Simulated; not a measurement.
# TeOC2H6, LDA: a self-consistent calculation at fixed positions

Program: an electronic-structure code (development build), plane waves with its own PAW datasets. The system is an isolated atom, molecule or cluster in a periodic box.

## Input

Lengths are in Å, energies in eV and positions fractional. Keys for the starting density, mixing and convergence are left out.

```yaml
crystal:
  lattice:
    - [12.663845, 0.0, 0.0]
    - [0.0, 14.09902, 0.0]
    - [0.0, 0.0, 11.687139]
  atoms:
    - { symbol: Te, position: [0.485905103, 0.489984233, 0.594912645] }
    - { symbol: O, position: [0.365601123, 0.472775452, 0.603845241] }
    - { symbol: C, position: [0.503023119, 0.623909576, 0.538417254] }
    - { symbol: H, position: [0.457212403, 0.617811841, 0.459035807] }
    - { symbol: H, position: [0.462957474, 0.671614361, 0.59757048] }
    - { symbol: H, position: [0.579684163, 0.633619843, 0.520420949] }
    - { symbol: C, position: [0.540219562, 0.412382493, 0.479766772] }
    - { symbol: H, position: [0.507490358, 0.418864232, 0.396154759] }
    - { symbol: H, position: [0.634398877, 0.423540867, 0.457880582] }
    - { symbol: H, position: [0.528653361, 0.328385639, 0.501347785] }
kpoints:
  mp_grid: { grid: [1, 1, 1], shift: [0.0, 0.0, 0.0] }
magnetization:
  spin_polarized: false
scf:
  occupations: { method: fermi_dirac }
  lower_state_search: "off"
hamiltonian:
  pseudopotentials: { kind: paw }
  xc: lda
basis:
  ecutwfc: 420
```

## Result

- Free energy: -7955.6957 eV per cell, -795.5696 eV per atom (its zero depends on the PAW datasets)
- Energy extrapolated to zero smearing: -7955.6957 eV per cell
- Valence electrons: 36
- k-points at the start of the run: 1
- Spin: not polarised

Electrons near each atom are the smooth valence density's integral over a sphere (radii in Å: Te 1.40, O 0.95, C 1.06, H 0.66). The spheres may overlap, only waves up to 11 Å⁻¹ are summed, and the values aren't ionic charges.

| Atom | Electrons |
|---|---|
| Te 1 | 16.02 |
| O 2 | 6.07 |
| C 3 | 4.62 |
| H 4 | 0.85 |
| H 5 | 0.84 |
| H 6 | 0.97 |
| C 7 | 4.45 |
| H 8 | 0.88 |
| H 9 | 0.70 |
| H 10 | 0.70 |

Long-wave Fourier components of the smooth valence density, as its integral over the cell times exp(-iG·r), in electrons:

| h k l | d, Å | Re | Im |
|---|---|---|---|
| 0 1 0 | 14.099 | -31.5 | -0.88 |
| 1 0 0 | 12.664 | -32.1 | -4.05 |
| 0 0 1 | 11.687 | -30.2 | 12.4 |
| 1 1 0 | 9.421 | 28.0 | 4.61 |
| 1 -1 0 | 9.421 | 27.9 | 3.84 |
| 0 1 1 | 8.998 | 25.7 | -11.1 |
| 0 1 -1 | 8.998 | 26.7 | 12.3 |
| 1 0 1 | 8.589 | 30.8 | -7.95 |
| 1 0 -1 | 8.589 | 23.3 | 13.6 |
| 1 1 1 | 7.335 | -26.5 | 6.27 |
| 1 1 -1 | 7.335 | -20.5 | -12.7 |
| 1 -1 1 | 7.335 | -27.4 | 7.95 |
| 1 -1 -1 | 7.335 | -18.9 | -13.7 |
| 0 2 0 | 7.050 | 21.3 | 3.14 |

This state isn't known to be the ground state.
